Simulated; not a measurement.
# FeGeAu2S4, PBE: a self-consistent calculation at fixed positions

Program: an electronic-structure code (development build), plane waves with its own PAW datasets. The cell is a known structure type with other elements put in, then strained and with its atoms displaced. It was generated, and needn't be a real material.

## Input

Lengths are in Å, energies in eV and positions fractional. Keys for the starting density, mixing and convergence are left out.

```yaml
crystal:
  lattice:
    - [0.017891, 5.646265, -0.058078]
    - [5.534991, 0.017891, 0.000204]
    - [2.776241, 2.889119, -5.641577]
  atoms:
    - { symbol: Fe, position: [0.017284, 0.031021, 0.989511] }
    - { symbol: Ge, position: [0.508648, 0.48993, 0.992333] }
    - { symbol: Au, position: [0.24444, 0.734953, 0.516446] }
    - { symbol: Au, position: [0.761659, 0.246129, 0.498656] }
    - { symbol: S, position: [0.372945, 0.352781, 0.734519] }
    - { symbol: S, position: [0.604043, 0.109595, 0.257478] }
    - { symbol: S, position: [0.884482, 0.87828, 0.753566] }
    - { symbol: S, position: [0.093926, 0.625381, 0.269583] }
kpoints:
  mp_grid: { grid: [4, 4, 3], shift: [0.0, 0.0, 0.5] }
magnetization:
  spin_polarized: false
scf:
  occupations: { method: fermi_dirac }
  lower_state_search: "off"
hamiltonian:
  pseudopotentials: { kind: paw }
  xc: pbe
basis:
  ecutwfc: 420
```

## Result

- Free energy: -38681.3018 eV per cell, -4835.1627 eV per atom (its zero depends on the PAW datasets)
- Energy extrapolated to zero smearing: -38681.1691 eV per cell
- Valence electrons: 92
- k-points at the start of the run: 26
- Spin: not polarised

Electrons near each atom are the smooth valence density's integral over a sphere (radii in Å: Fe 1.40, Ge 1.40, Au 1.40, S 1.32). The spheres may overlap, only waves up to 11 Å⁻¹ are summed, and the values aren't ionic charges.

| Atom | Electrons |
|---|---|
| Fe 1 | 15.45 |
| Ge 2 | 12.65 |
| Au 3 | 18.00 |
| Au 4 | 18.00 |
| S 5 | 5.52 |
| S 6 | 5.39 |
| S 7 | 5.40 |
| S 8 | 5.37 |

Long-wave Fourier components of the smooth valence density, as its integral over the cell times exp(-iG·r), in electrons:

| h k l | d, Å | Re | Im |
|---|---|---|---|
| 0 0 1 | 5.612 | -7.23 | 3.08 |
| 1 0 1 | 5.085 | 2.72 | 0.12 |
| 1 0 0 | 5.002 | 4.15 | -0.92 |
| 0 1 0 | 4.964 | 1.60 | -3.63 |
| 0 1 1 | 4.964 | 2.73 | -2.69 |
| 1 1 1 | 3.965 | -4.81 | -1.83 |
| 1 -1 0 | 3.940 | -4.49 | 0.60 |
| 1 1 2 | 3.260 | 47.5 | -13.9 |
| 1 -1 1 | 3.246 | 46.4 | 9.68 |
| 1 1 0 | 3.217 | 44.4 | 8.89 |
| 1 -1 -1 | 3.203 | 46.6 | -13.4 |
| 1 0 2 | 3.148 | 0.05 | 0.76 |
| 0 1 -1 | 3.100 | 3.54 | -2.97 |
| 0 1 2 | 3.099 | 2.41 | -2.10 |

This state isn't known to be the ground state.
